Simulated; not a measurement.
# CsP3Zn4, r2SCAN: a self-consistent calculation at fixed positions

Program: an electronic-structure code (development build), plane waves with its own PAW datasets. The cell is strained, with displaced atoms. It was generated, and needn't be a real material.

## Input

Lengths are in Å, energies in eV and positions fractional. Keys for the starting density, mixing and convergence are left out.

```yaml
crystal:
  lattice:
    - [3.919494, -0.01066, -0.088301]
    - [-0.01066, 3.829465, 0.016813]
    - [-0.223332, 0.042524, 10.279749]
  atoms:
    - { symbol: Cs, position: [0.996772, 0.998918, 0.494844] }
    - { symbol: P, position: [0.496299, 0.483522, 0.279113] }
    - { symbol: P, position: [0.465404, 0.490649, 0.731054] }
    - { symbol: P, position: [0.014355, 0.008728, 0.999349] }
    - { symbol: Zn, position: [0.974075, 0.50528, 0.151789] }
    - { symbol: Zn, position: [0.490664, 0.005263, 0.15418] }
    - { symbol: Zn, position: [0.981298, 0.503911, 0.839345] }
    - { symbol: Zn, position: [0.491849, 0.011118, 0.834567] }
kpoints:
  mp_grid: { grid: [5, 5, 2], shift: [0.5, 0.5, 0.5] }
magnetization:
  spin_polarized: false
scf:
  occupations: { method: fermi_dirac }
  lower_state_search: "off"
hamiltonian:
  pseudopotentials: { kind: paw }
  xc: r2scan
basis:
  ecutwfc: 500
```

## Result

- Free energy: -21268.6269 eV per cell, -2658.5784 eV per atom (its zero depends on the PAW datasets)
- Energy extrapolated to zero smearing: -21268.6261 eV per cell
- Valence electrons: 72
- k-points at the start of the run: 25
- Spin: not polarised

Electrons near each atom are the smooth valence density's integral over a sphere (radii in Å: Cs 1.40, P 1.39, Zn 1.40). The spheres may overlap, only waves up to 11 Å⁻¹ are summed, and the values aren't ionic charges.

| Atom | Electrons |
|---|---|
| Cs 1 | 6.70 |
| P 2 | 4.77 |
| P 3 | 5.03 |
| P 4 | 4.81 |
| Zn 5 | 11.57 |
| Zn 6 | 11.63 |
| Zn 7 | 11.68 |
| Zn 8 | 11.75 |

Long-wave Fourier components of the smooth valence density, as its integral over the cell times exp(-iG·r), in electrons:

| h k l | d, Å | Re | Im |
|---|---|---|---|
| 0 0 1 | 10.272 | 20.4 | 0.57 |
| 0 0 2 | 5.136 | -14.2 | -0.21 |
| 1 0 0 | 3.917 | 1.42 | 0.76 |
| 0 1 0 | 3.829 | 1.47 | -1.01 |
| 1 0 -1 | 3.715 | -1.32 | 0.78 |
| 1 0 1 | 3.607 | 0.30 | 0.54 |
| 0 1 1 | 3.598 | -0.85 | -0.43 |
| 0 1 -1 | 3.578 | -1.35 | -0.18 |
| 0 0 3 | 3.424 | -34.6 | -3.88 |
| 1 0 -2 | 3.183 | 9.89 | -0.33 |
| 0 1 2 | 3.082 | 8.47 | 0.25 |
| 0 1 -2 | 3.058 | 7.55 | 0.61 |
| 1 0 2 | 3.050 | 9.52 | 0.01 |
| 1 -1 0 | 2.745 | -24.8 | -4.33 |

This state isn't known to be the ground state.
